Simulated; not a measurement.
# In3Li6Au3, LDA: a self-consistent calculation at fixed positions

Program: an electronic-structure code (development build), plane waves with its own PAW datasets. The cell is a slab in vacuum. It was generated, and needn't be a real material.

## Input

Lengths are in Å, energies in eV and positions fractional. Keys for the starting density, mixing and convergence are left out.

```yaml
crystal:
  lattice:
    - [4.501543, 0.0, 0.0]
    - [2.226445, -4.085365, 0.0]
    - [0.0, 0.0, 23.300909]
  atoms:
    - { symbol: In, position: [0.178168, 0.185867, 0.057778] }
    - { symbol: In, position: [0.611687, 0.40793, 0.227925] }
    - { symbol: In, position: [0.957219, 0.670232, 0.400584] }
    - { symbol: Li, position: [0.524896, 0.468274, 0.117505] }
    - { symbol: Li, position: [0.96883, 0.698454, 0.280274] }
    - { symbol: Li, position: [0.213392, 0.250232, 0.447997] }
    - { symbol: Au, position: [0.897744, 0.703468, 0.010932] }
    - { symbol: Au, position: [0.233057, 0.097253, 0.186142] }
    - { symbol: Au, position: [0.533089, 0.472906, 0.352719] }
    - { symbol: Li, position: [0.75808, 0.819818, 0.132432] }
    - { symbol: Li, position: [0.199563, 0.118856, 0.317344] }
    - { symbol: Li, position: [0.537501, 0.432526, 0.479865] }
kpoints:
  mp_grid: { grid: [5, 5, 1], shift: [0.0, 0.5, 0.0] }
magnetization:
  spin_polarized: false
scf:
  occupations: { method: gaussian, width: 0.0724 }
  lower_state_search: "off"
hamiltonian:
  pseudopotentials: { kind: paw }
  xc: lda
basis:
  ecutwfc: 420
```

## Result

- Free energy: -56175.7590 eV per cell, -4681.3132 eV per atom (its zero depends on the PAW datasets)
- Energy extrapolated to zero smearing: -56175.7508 eV per cell
- Valence electrons: 114
- k-points at the start of the run: 13
- Spin: not polarised

Electrons near each atom are the smooth valence density's integral over a sphere (radii in Å: In 1.40, Li 1.40, Au 1.40). The spheres may overlap, only waves up to 11 Å⁻¹ are summed, and the values aren't ionic charges.

| Atom | Electrons |
|---|---|
| In 1 | 11.59 |
| In 2 | 11.56 |
| In 3 | 11.69 |
| Li 4 | 2.69 |
| Li 5 | 2.68 |
| Li 6 | 3.09 |
| Au 7 | 17.82 |
| Au 8 | 17.86 |
| Au 9 | 17.91 |
| Li 10 | 2.79 |
| Li 11 | 2.70 |
| Li 12 | 2.47 |

Long-wave Fourier components of the smooth valence density, as its integral over the cell times exp(-iG·r), in electrons:

| h k l | d, Å | Re | Im |
|---|---|---|---|
| 0 0 1 | 23.301 | 14.9 | -69.6 |
| 0 0 2 | 11.650 | 2.05 | 2.13 |
| 0 0 3 | 7.767 | 17.8 | -18.5 |
| 0 0 4 | 5.825 | 2.51 | 4.30 |
| 0 0 5 | 4.660 | 35.4 | -1.76 |
| 0 1 0 | 4.085 | -17.7 | -3.25 |
| 0 1 1 | 4.024 | 4.59 | 10.6 |
| 0 1 -1 | 4.024 | 26.3 | -9.61 |
| 1 0 0 | 3.953 | 4.14 | -3.34 |
| 1 1 0 | 3.933 | -9.21 | -5.04 |
| 1 0 1 | 3.897 | 9.07 | 4.22 |
| 1 0 -1 | 3.897 | 20.9 | -11.9 |
| 0 0 6 | 3.884 | 16.6 | -33.4 |
| 1 1 1 | 3.878 | -30.9 | -12.1 |

This state isn't known to be the ground state.
